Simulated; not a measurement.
# F2TeGd2, r2SCAN: a self-consistent calculation at fixed positions

Program: an electronic-structure code (development build), plane waves with its own PAW datasets. The cell is a known structure type with other elements put in, then strained and with its atoms displaced. It was generated, and needn't be a real material.

## Input

Lengths are in Å, energies in eV and positions fractional. Keys for the starting density, mixing and convergence are left out.

```yaml
crystal:
  lattice:
    - [0.002744, 4.010137, 0.001199]
    - [4.004236, 0.002744, -0.004802]
    - [2.011084, 2.004543, -6.288857]
  atoms:
    - { symbol: F, position: [0.269094, 0.682736, 0.50395] }
    - { symbol: F, position: [0.724121, 0.229883, 0.45579] }
    - { symbol: Te, position: [0.001005, 0.994334, 0.993194] }
    - { symbol: Gd, position: [0.35511, 0.382616, 0.311563] }
    - { symbol: Gd, position: [0.655017, 0.643737, 0.679776] }
kpoints:
  mp_grid: { grid: [5, 5, 3], shift: [0.0, 0.5, 0.0] }
magnetization:
  spin_polarized: false
scf:
  occupations: { method: fermi_dirac }
  lower_state_search: standard
hamiltonian:
  pseudopotentials: { kind: paw }
  xc: r2scan
basis:
  ecutwfc: 500
```

## Result

- Free energy: -27299.1375 eV per cell, -5459.8275 eV per atom (its zero depends on the PAW datasets)
- Energy extrapolated to zero smearing: -27299.1101 eV per cell
- Valence electrons: 66
- k-points at the start of the run: 38
- Spin: not polarised

Electrons near each atom are the smooth valence density's integral over a sphere (radii in Å: F 0.96, Te 1.40, Gd 1.40). The spheres may overlap, only waves up to 11 Å⁻¹ are summed, and the values aren't ionic charges.

| Atom | Electrons |
|---|---|
| F 1 | 6.87 |
| F 2 | 6.85 |
| Te 3 | 14.23 |
| Gd 4 | 16.27 |
| Gd 5 | 15.97 |

Long-wave Fourier components of the smooth valence density, as its integral over the cell times exp(-iG·r), in electrons:

| h k l | d, Å | Re | Im |
|---|---|---|---|
| 0 0 1 | 6.287 | -11.3 | -1.40 |
| 1 0 0 | 3.821 | -5.14 | 0.35 |
| 1 0 1 | 3.820 | 2.12 | 0.98 |
| 0 1 1 | 3.818 | 1.36 | 1.47 |
| 0 1 0 | 3.813 | -7.50 | 1.31 |
| 0 0 2 | 3.143 | 5.17 | 2.70 |
| 0 1 2 | 2.899 | 31.2 | 1.35 |
| 1 0 -1 | 2.898 | 29.3 | -1.66 |
| 1 0 2 | 2.897 | 25.2 | -0.01 |
| 0 1 -1 | 2.892 | 31.7 | -1.73 |
| 1 1 1 | 2.835 | 19.1 | -5.36 |
| 1 -1 0 | 2.832 | 19.2 | 3.21 |
| 1 1 2 | 2.586 | 5.20 | 6.61 |
| 1 -1 -1 | 2.584 | 7.74 | -4.62 |

This state isn't known to be the ground state.
